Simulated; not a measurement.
# La3Sn7Co2, PBE: a self-consistent calculation at fixed positions

Program: an electronic-structure code (development build), plane waves with its own PAW datasets. The cell matches entry 1524263 of the Crystallography Open Database, at 0.993 times its volume per atom.

## Input

Lengths are in Å, energies in eV and positions fractional. Keys for the starting density, mixing and convergence are left out.

```yaml
crystal:
  lattice:
    - [4.579261, 0.0, 0.0]
    - [2.289631, -13.767713, 0.0]
    - [0.0, 0.0, -4.589238]
  atoms:
    - { symbol: La, position: [0.1845, 0.631, 0.0] }
    - { symbol: La, position: [0.8155, 0.369, 0.0] }
    - { symbol: Sn, position: [0.0907, 0.8186, 0.5] }
    - { symbol: Sn, position: [0.9093, 0.1814, 0.5] }
    - { symbol: La, position: [0.5, 0.0, 0.5] }
    - { symbol: Sn, position: [0.0, 0.0, 0.0] }
    - { symbol: Sn, position: [0.2822, 0.4356, 0.5] }
    - { symbol: Sn, position: [0.7178, 0.5644, 0.5] }
    - { symbol: Sn, position: [0.4095, 0.181, 0.0] }
    - { symbol: Sn, position: [0.5905, 0.819, 0.0] }
    - { symbol: Co, position: [0.3717, 0.2566, 0.5] }
    - { symbol: Co, position: [0.6283, 0.7434, 0.5] }
kpoints:
  mp_grid: { grid: [4, 2, 4], shift: [0.5, 0.0, 0.5] }
magnetization:
  spin_polarized: false
scf:
  occupations: { method: fermi_dirac }
  lower_state_search: "off"
hamiltonian:
  pseudopotentials: { kind: paw }
  xc: pbe
basis:
  ecutwfc: 420
```

## Result

- Free energy: -71178.7861 eV per cell, -5931.5655 eV per atom (its zero depends on the PAW datasets)
- Energy extrapolated to zero smearing: -71178.6604 eV per cell
- Valence electrons: 165
- k-points at the start of the run: 8
- Spin: not polarised

Electrons near each atom are the smooth valence density's integral over a sphere (radii in Å: La 1.40, Sn 1.40, Co 1.39). The spheres may overlap, only waves up to 11 Å⁻¹ are summed, and the values aren't ionic charges.

| Atom | Electrons |
|---|---|
| La 1 | 8.19 |
| La 2 | 8.19 |
| Sn 3 | 12.38 |
| Sn 4 | 12.38 |
| La 5 | 8.29 |
| Sn 6 | 12.26 |
| Sn 7 | 12.42 |
| Sn 8 | 12.42 |
| Sn 9 | 12.37 |
| Sn 10 | 12.37 |
| Co 11 | 16.90 |
| Co 12 | 16.90 |

Long-wave Fourier components of the smooth valence density, as its integral over the cell times exp(-iG·r), in electrons:

| h k l | d, Å | Re | Im |
|---|---|---|---|
| 0 1 0 | 13.768 | 6.23 | 0.00 |
| 0 2 0 | 6.884 | -27.0 | 0.00 |
| 0 0 1 | 4.589 | -33.8 | 0.00 |
| 0 3 0 | 4.589 | -17.0 | 0.00 |
| 1 0 0 | 4.517 | -15.6 | 0.00 |
| 1 1 0 | 4.517 | -15.6 | 0.00 |
| 0 1 1 | 4.354 | 15.7 | 0.00 |
| 0 1 -1 | 4.354 | 15.7 | 0.00 |
| 1 2 0 | 4.098 | 25.8 | 0.00 |
| 1 -1 0 | 4.098 | 25.8 | 0.00 |
| 0 2 1 | 3.818 | 18.0 | 0.00 |
| 0 2 -1 | 3.818 | 18.0 | 0.00 |
| 1 3 0 | 3.521 | 14.5 | 0.00 |
| 1 -2 0 | 3.521 | 14.5 | 0.00 |

This state isn't known to be the ground state.
